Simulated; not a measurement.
# Pr2Mn4Si4, PBE: a self-consistent calculation at fixed positions

Program: an electronic-structure code (development build), plane waves with its own PAW datasets. The cell matches entry 1008544 of the Crystallography Open Database, at 0.993 times its volume per atom.

## Input

Lengths are in Å, energies in eV and positions fractional. Keys for the starting density, mixing and convergence are left out.

```yaml
crystal:
  lattice:
    - [-2.00509392, 2.00509392, 5.26112702]
    - [4.01018783, -4.01018783, 10.52225405]
    - [2.00509392, 2.00509392, -5.26112702]
  atoms:
    - { symbol: Pr, position: [0.0, 0.0, 0.0] }
    - { symbol: Pr, position: [0.0, 0.5, 0.0] }
    - { symbol: Mn, position: [0.75, 0.125, 0.5] }
    - { symbol: Mn, position: [0.75, 0.625, 0.5] }
    - { symbol: Mn, position: [0.25, 0.375, 0.5] }
    - { symbol: Mn, position: [0.25, 0.875, 0.5] }
    - { symbol: Si, position: [0.3799, 0.18995, 0.0] }
    - { symbol: Si, position: [0.3799, 0.68995, 0.0] }
    - { symbol: Si, position: [0.6201, 0.31005, 0.0] }
    - { symbol: Si, position: [0.6201, 0.81005, 0.0] }
kpoints:
  mp_grid: { grid: [5, 3, 6], shift: [0.0, 0.0, 0.5] }
magnetization:
  spin_polarized: true
scf:
  occupations: { method: fermi_dirac }
hamiltonian:
  pseudopotentials: { kind: paw }
  xc: pbe
basis:
  ecutwfc: 420
```

## Result

- Free energy: -32013.4425 eV per cell, -3201.3443 eV per atom (its zero depends on the PAW datasets)
- Energy extrapolated to zero smearing: -32013.1768 eV per cell
- Valence electrons: 102
- k-points at the start of the run: 45
- Spin: collinear
- Total spin moment of the cell: about 3.6 μB

Electrons near each atom are the smooth valence density's integral over a sphere (radii in Å: Pr 1.40, Mn 1.40, Si 1.40). The spheres may overlap, only waves up to 11 Å⁻¹ are summed, and the values aren't ionic charges. The spin moments are the program's own, from other spheres that don't overlap.

| Atom | Electrons | Spin moment, μB |
|---|---|---|
| Pr 1 | 10.46 | -2.03 |
| Pr 2 | 10.46 | -2.03 |
| Mn 3 | 14.64 | 2.02 |
| Mn 4 | 14.64 | 2.02 |
| Mn 5 | 14.64 | 2.02 |
| Mn 6 | 14.64 | 2.02 |
| Si 7 | 3.66 | -0.07 |
| Si 8 | 3.66 | -0.07 |
| Si 9 | 3.66 | -0.07 |
| Si 10 | 3.66 | -0.07 |

Long-wave Fourier components of the smooth valence density, as its integral over the cell times exp(-iG·r), in electrons:

| h k l | d, Å | Re | Im |
|---|---|---|---|
| 1 2 -1 | 5.261 | -32.9 | 0.00 |
| 0 2 -1 | 3.747 | 9.48 | 0.00 |
| 1 0 0 | 3.747 | 9.48 | 0.00 |
| 0 2 0 | 3.747 | 9.48 | 0.00 |
| 1 0 -1 | 3.747 | 9.48 | 0.00 |
| 1 -2 0 | 2.836 | -26.2 | 0.00 |
| 0 0 1 | 2.836 | -26.2 | 0.00 |
| 1 4 -2 | 2.640 | 10.9 | 0.00 |
| 2 2 -1 | 2.640 | 10.9 | 0.00 |
| 1 4 -1 | 2.640 | 10.9 | 0.00 |
| 2 2 -2 | 2.640 | 10.9 | 0.00 |
| 2 4 -2 | 2.631 | 44.0 | 0.00 |
| 0 4 -1 | 2.496 | 44.7 | 0.00 |
| 1 2 0 | 2.496 | 44.7 | 0.00 |

This state isn't known to be the ground state. An open f shell has many self-consistent states, and a run often ends in a higher one.
